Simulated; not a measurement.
# Hg4Nd2, PBE +U: a self-consistent calculation at fixed positions

Program: an electronic-structure code (development build), plane waves with its own PAW datasets. The cell is a known structure type with other elements put in, at an estimated volume. It was generated, and needn't be a real material.

## Input

Lengths are in Å, energies in eV and positions fractional. Keys for the starting density, mixing and convergence are left out.

```yaml
crystal:
  lattice:
    - [0.0, 8.55236087, 0.0]
    - [-2.46885433, 4.27618043, 3.56115323]
    - [2.46885433, 4.27618043, 3.56115323]
  atoms:
    - { symbol: Hg, position: [0.08335, 0.25005, 0.24995], spin: 0.0 }
    - { symbol: Hg, position: [0.58335, 0.75005, 0.74995], spin: 0.0 }
    - { symbol: Hg, position: [0.41665, 0.25005, 0.24995], spin: 0.0 }
    - { symbol: Hg, position: [0.91665, 0.75005, 0.74995], spin: 0.0 }
    - { symbol: Nd, position: [0.0, 0.0, 0.0], spin: 3.0 }
    - { symbol: Nd, position: [0.5, 0.5, 0.5], spin: 3.0 }
kpoints:
  mp_grid: { grid: [4, 5, 5], shift: [0.0, 0.0, 0.0] }
magnetization:
  spin_polarized: true
scf:
  occupations: { method: fermi_dirac }
hamiltonian:
  pseudopotentials: { kind: paw }
  xc: pbe
  hubbard:
    projectors: all-electron-ortho-atomic
    sites: [{ species: Nd, l: f, u_eff: 6.52 }]
basis:
  ecutwfc: 420
```

## Result

- Free energy: -69916.9498 eV per cell, -11652.8250 eV per atom (its zero depends on the PAW datasets)
- Energy extrapolated to zero smearing: -69916.8814 eV per cell
- Valence electrons: 108
- k-points at the start of the run: 51 (the crystal's symmetry wasn't imposed)
- Spin: collinear
- Total spin moment of the cell: about 6.9 μB

Electrons near each atom are the smooth valence density's integral over a sphere (radii in Å: Hg 1.40, Nd 1.40). The spheres may overlap, only waves up to 11 Å⁻¹ are summed, and the values aren't ionic charges. The spin moments are the program's own, from other spheres that don't overlap.

| Atom | Electrons | Spin moment, μB |
|---|---|---|
| Hg 1 | 18.68 | 0.01 |
| Hg 2 | 18.68 | 0.01 |
| Hg 3 | 18.68 | 0.01 |
| Hg 4 | 18.68 | 0.01 |
| Nd 5 | 11.41 | 3.21 |
| Nd 6 | 11.41 | 3.21 |

Long-wave Fourier components of the smooth valence density, as its integral over the cell times exp(-iG·r), in electrons:

| h k l | d, Å | Re | Im |
|---|---|---|---|
| 1 1 0 | 4.276 | -13.0 | 0.01 |
| 1 0 1 | 4.276 | -13.0 | -0.01 |
| 2 1 1 | 4.276 | -13.0 | 0.00 |
| 0 1 1 | 3.561 | -41.2 | 0.00 |
| 1 0 -1 | 2.736 | 34.3 | -0.01 |
| 1 -1 0 | 2.736 | 34.3 | 0.01 |
| 1 1 2 | 2.736 | 34.3 | 0.01 |
| 1 2 1 | 2.736 | 34.3 | -0.01 |
| 2 0 0 | 2.736 | 34.3 | 0.00 |
| 2 2 2 | 2.736 | 34.3 | 0.00 |
| 0 1 -1 | 2.469 | 50.8 | -0.03 |
| 3 1 2 | 2.469 | 50.7 | 0.01 |
| 3 2 1 | 2.469 | 50.7 | -0.01 |
| 2 2 0 | 2.138 | -9.63 | 0.01 |

This state isn't known to be the ground state. An open f shell has many self-consistent states, and a run often ends in a higher one.
